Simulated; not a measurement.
# SrGeO3, PBE: a self-consistent calculation at fixed positions

Program: an electronic-structure code (development build), plane waves with its own PAW datasets. The cell is strained, with displaced atoms. It was generated, and needn't be a real material.

## Input

Lengths are in Å, energies in eV and positions fractional. Keys for the starting density, mixing and convergence are left out.

```yaml
crystal:
  lattice:
    - [3.907255, 0.013304, -0.071772]
    - [0.013304, 3.818673, 0.11217]
    - [-0.071772, 0.11217, 3.983007]
  atoms:
    - { symbol: Sr, position: [0.954382, 0.019363, 0.001217] }
    - { symbol: Ge, position: [0.51992, 0.567505, 0.488468] }
    - { symbol: O, position: [0.020083, 0.507403, 0.538329] }
    - { symbol: O, position: [0.539541, 0.95728, 0.545658] }
    - { symbol: O, position: [0.550517, 0.423171, 0.008628] }
kpoints:
  mp_grid: { grid: [5, 5, 5], shift: [0.0, 0.0, 0.0] }
magnetization:
  spin_polarized: false
scf:
  occupations: { method: fermi_dirac }
  lower_state_search: "off"
hamiltonian:
  pseudopotentials: { kind: paw }
  xc: pbe
basis:
  ecutwfc: 420
```

## Result

- Free energy: -9542.5397 eV per cell, -1908.5079 eV per atom (its zero depends on the PAW datasets)
- Energy extrapolated to zero smearing: -9542.5376 eV per cell
- Valence electrons: 42
- k-points at the start of the run: 63
- Spin: not polarised

Electrons near each atom are the smooth valence density's integral over a sphere (radii in Å: Sr 1.40, Ge 1.40, O 0.95). The spheres may overlap, only waves up to 11 Å⁻¹ are summed, and the values aren't ionic charges.

| Atom | Electrons |
|---|---|
| Sr 1 | 8.23 |
| Ge 2 | 14.75 |
| O 3 | 5.71 |
| O 4 | 6.00 |
| O 5 | 5.71 |

Long-wave Fourier components of the smooth valence density, as the integral over the cell of the density times exp(-iG·r), in electrons:

| h k l | d, Å | Re | Im |
|---|---|---|---|
| 0 0 1 | 3.976 | -9.42 | 1.60 |
| 1 0 0 | 3.905 | -9.54 | 5.29 |
| 0 1 0 | 3.814 | -8.44 | 2.89 |
| 1 0 -1 | 2.839 | 8.98 | 0.25 |
| 0 1 1 | 2.835 | 8.68 | -6.73 |
| 1 1 0 | 2.740 | 7.44 | -2.71 |
| 1 0 1 | 2.736 | 8.75 | 1.58 |
| 1 -1 0 | 2.717 | 7.37 | 3.72 |
| 0 1 -1 | 2.676 | 8.74 | -8.32 |
| 1 -1 -1 | 2.316 | 4.88 | -3.34 |
| 1 1 1 | 2.273 | 6.24 | 2.21 |
| 1 1 -1 | 2.240 | 6.78 | 7.30 |
| 1 -1 1 | 2.177 | 3.10 | -7.93 |
| 0 0 2 | 1.988 | 17.7 | -2.34 |

This state isn't known to be the ground state.
